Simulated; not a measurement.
# MoS2, a composed functional: a self-consistent calculation at fixed positions

Program: an electronic-structure code (development build), plane waves with its own PAW datasets. The cell matches entry 4124624 of the Crystallography Open Database, at 0.999 times its volume per atom.

## Input

Lengths are in Å, energies in eV and positions fractional. Keys for the starting density, mixing and convergence are left out.

```yaml
crystal:
  lattice:
    - [1.5850592, 0.9151355, 6.11329989]
    - [-1.5850592, 0.9151355, 6.11329989]
    - [0.0, -1.830271, 6.11329989]
  atoms:
    - { symbol: Mo, position: [0.0, 0.0, 0.0] }
    - { symbol: S, position: [0.75, 0.75, 0.75] }
    - { symbol: S, position: [0.25, 0.25, 0.25] }
kpoints:
  mp_grid: { grid: [7, 7, 7], shift: [0.5, 0.5, 0.5] }
magnetization:
  spin_polarized: false
scf:
  occupations: { method: fermi_dirac }
  lower_state_search: "off"
hamiltonian:
  pseudopotentials: { kind: paw }
  xc: { exchange: r2scan, correlation: pbesol }
basis:
  ecutwfc: 500
```

## Result

- Free energy: -6794.0332 eV per cell, -2264.6777 eV per atom (its zero depends on the PAW datasets)
- Energy extrapolated to zero smearing: -6794.0111 eV per cell
- Valence electrons: 26
- k-points at the start of the run: 44
- Spin: not polarised

Electrons near each atom are the smooth valence density's integral over a sphere (radii in Å: Mo 1.40, S 1.32). The spheres may overlap, only waves up to 11 Å⁻¹ are summed, and the values aren't ionic charges.

| Atom | Electrons |
|---|---|
| Mo 1 | 12.96 |
| S 2 | 5.57 |
| S 3 | 5.57 |

Long-wave Fourier components of the smooth valence density, as its integral over the cell times exp(-iG·r), in electrons:

| h k l | d, Å | Re | Im |
|---|---|---|---|
| 1 1 1 | 6.113 | 11.8 | 0.00 |
| 2 2 2 | 3.057 | 2.41 | 0.00 |
| 0 0 1 | 2.715 | 6.90 | 0.00 |
| 0 1 0 | 2.715 | 6.90 | 0.00 |
| 1 0 0 | 2.715 | 6.90 | 0.00 |
| 0 1 1 | 2.630 | 2.54 | 0.00 |
| 1 0 1 | 2.630 | 2.54 | 0.00 |
| 1 1 0 | 2.630 | 2.54 | 0.00 |
| 1 1 2 | 2.355 | 8.70 | 0.00 |
| 1 2 1 | 2.355 | 8.70 | 0.00 |
| 2 1 1 | 2.355 | 8.70 | 0.00 |
| 1 2 2 | 2.198 | 5.00 | 0.00 |
| 2 1 2 | 2.198 | 5.00 | 0.00 |
| 2 2 1 | 2.198 | 5.00 | 0.00 |

This state isn't known to be the ground state.
